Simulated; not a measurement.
# Nb2P2SnS, a composed functional: a self-consistent calculation at fixed positions

Program: an electronic-structure code (development build), plane waves with its own PAW datasets. The cell is a crystal's, with a point defect. It was generated, and needn't be a real material.

## Input

Lengths are in Å, energies in eV and positions fractional. Keys for the starting density, mixing and convergence are left out.

```yaml
crystal:
  lattice:
    - [0.056197, -0.031352, 4.964148]
    - [3.628888, 0.006528, 0.04089]
    - [1.797624, 6.192967, -2.501042]
  atoms:
    - { symbol: Nb, position: [0.64259, 0.866846, 0.241256], spin: 1.0 }
    - { symbol: Nb, position: [0.368371, 0.139586, 0.745841], spin: 1.0 }
    - { symbol: P, position: [0.232615, 0.471393, 0.022837] }
    - { symbol: P, position: [0.730531, 0.51447, 0.981358] }
    - { symbol: Sn, position: [0.215666, 0.803556, 0.425093] }
    - { symbol: S, position: [0.808937, 0.19362, 0.575465] }
kpoints:
  mp_grid: { grid: [2, 3, 2], shift: [0, 0, 0] }
magnetization:
  spin_polarized: true
scf:
  occupations: { method: fermi_dirac }
hamiltonian:
  pseudopotentials: { kind: paw }
  xc:
    exchange: pbe
    correlation: pbe
    exx: { coeff: 0.206, omega: 0.166 }
total_charge: -1
basis:
  ecutwfc: 420
```

## Result

The hybrid ran on the mesh above. Its free energy and density were then corrected to a 4×5×3 mesh, by adding the change that a PBE run showed between the two meshes.

- Free energy: -17539.1949 eV per cell, -2923.1991 eV per atom (its zero depends on the PAW datasets)
- Valence electrons: 57
- k-points at the start of the run: 8
- Spin: collinear
- Total spin moment of the cell: about 0.4 μB

Electrons near each atom are the smooth valence density's integral over a sphere (radii in Å: Nb 1.40, P 1.39, Sn 1.40, S 1.32). The spheres may overlap, only waves up to 11 Å⁻¹ are summed, and the values aren't ionic charges. The spin moments are the program's own, from other spheres that don't overlap.

| Atom | Electrons | Spin moment, μB |
|---|---|---|
| Nb 1 | 11.46 | 0.07 |
| Nb 2 | 11.48 | 0.14 |
| P 3 | 4.64 | 0.03 |
| P 4 | 4.80 | 0.05 |
| Sn 5 | 12.68 | 0.00 |
| S 6 | 5.42 | 0.00 |

Long-wave Fourier components of the smooth valence density, as its integral over the cell times exp(-iG·r), in electrons:

| h k l | d, Å | Re | Im |
|---|---|---|---|
| 0 0 1 | 6.174 | -7.06 | -3.33 |
| 1 0 -1 | 4.625 | -10.8 | 7.55 |
| 1 0 0 | 4.585 | -8.69 | -6.26 |
| 0 1 1 | 3.485 | 9.04 | -5.88 |
| 0 1 0 | 3.477 | 9.86 | 5.32 |
| 1 0 -2 | 3.188 | 2.62 | -4.94 |
| 1 0 1 | 3.148 | 2.56 | 4.72 |
| 0 0 2 | 3.087 | -3.71 | 3.28 |
| 1 1 0 | 2.961 | -3.15 | -0.35 |
| 1 -1 -1 | 2.898 | -2.43 | 0.73 |
| 0 1 2 | 2.727 | -15.7 | 3.71 |
| 0 1 -1 | 2.716 | -18.5 | -3.19 |
| 1 1 -1 | 2.675 | -8.87 | 3.07 |
| 1 1 1 | 2.665 | -8.78 | -1.53 |

This state isn't known to be the ground state.
